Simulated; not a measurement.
# Cr2Cl4, PBEsol: a self-consistent calculation at fixed positions

Program: an electronic-structure code (development build), plane waves with its own PAW datasets. The cell is strained, with displaced atoms. It was generated, and needn't be a real material.

## Input

Lengths are in Å, energies in eV and positions fractional. Keys for the starting density, mixing and convergence are left out.

```yaml
crystal:
  lattice:
    - [5.997143, -0.055785, -0.098562]
    - [-0.061855, 6.673778, 0.027302]
    - [-0.057547, 0.014376, 3.549259]
  atoms:
    - { symbol: Cr, position: [0.009702, 0.001638, 0.976964], spin: 3, spin_axis: [1.0, 0.0, 0.0] }
    - { symbol: Cr, position: [0.482659, 0.513742, 0.526585], spin: 3, spin_axis: [-0.5, 0.86602, 0.0] }
    - { symbol: Cl, position: [0.246265, 0.366438, 0.004209] }
    - { symbol: Cl, position: [0.729258, 0.615252, 0.974684] }
    - { symbol: Cl, position: [0.788462, 0.185253, 0.561115] }
    - { symbol: Cl, position: [0.204193, 0.862534, 0.454881] }
kpoints:
  mp_grid: { grid: [3, 3, 5], shift: [0.5, 0.5, 0.0] }
magnetization:
  noncollinear: true
  spin_orbit: false
scf:
  occupations: { method: fermi_dirac }
hamiltonian:
  pseudopotentials: { kind: paw }
  xc: pbesol
basis:
  ecutwfc: 420
```

## Result

- Free energy: -10946.0557 eV per cell, -1824.3426 eV per atom (its zero depends on the PAW datasets)
- Energy extrapolated to zero smearing: -10946.0398 eV per cell
- Valence electrons: 56
- k-points at the start of the run: 23
- Spin: spinor wavefunctions
- Total spin moment of the cell: about (4.0, 6.9, 0.0) μB

Electrons near each atom are the smooth valence density's integral over a sphere (radii in Å: Cr 1.40, Cl 1.28). The spheres may overlap, only waves up to 11 Å⁻¹ are summed, and the values aren't ionic charges. The spin moments are the program's own, under a smooth weight round each atom that overlaps its neighbours', so an atom can show some of a neighbour's spin and they needn't add up to the total.

| Atom | Electrons | Spin moment (x, y, z), μB |
|---|---|---|
| Cr 1 | 13.12 | 1.67, 2.88, 0.00 |
| Cr 2 | 13.05 | 1.66, 2.88, 0.00 |
| Cl 3 | 6.21 | 0.03, 0.04, 0.00 |
| Cl 4 | 6.25 | 0.04, 0.07, 0.00 |
| Cl 5 | 6.21 | 0.03, 0.05, 0.00 |
| Cl 6 | 6.29 | 0.06, 0.10, 0.00 |

Long-wave Fourier components of the smooth valence density, as the integral over the cell of the density times exp(-iG·r), in electrons:

| h k l | d, Å | Re | Im |
|---|---|---|---|
| 0 1 0 | 6.673 | -2.21 | -0.56 |
| 1 0 0 | 5.994 | 2.50 | -2.02 |
| 1 -1 0 | 4.500 | 23.1 | 0.57 |
| 1 1 0 | 4.419 | 25.4 | -2.67 |
| 0 0 1 | 3.548 | 0.47 | 4.22 |
| 0 2 0 | 3.336 | 16.5 | -0.89 |
| 0 1 1 | 3.143 | 11.5 | -1.51 |
| 0 1 -1 | 3.123 | 8.50 | -0.07 |
| 1 0 -1 | 3.098 | 19.3 | 0.69 |
| 1 0 1 | 3.010 | 13.6 | 0.18 |
| 2 0 0 | 2.997 | 5.67 | -0.52 |
| 1 -2 0 | 2.938 | -12.7 | -4.85 |
| 1 2 0 | 2.893 | 11.2 | -0.24 |
| 1 -1 -1 | 2.827 | 10.3 | -3.95 |

This state isn't known to be the ground state.
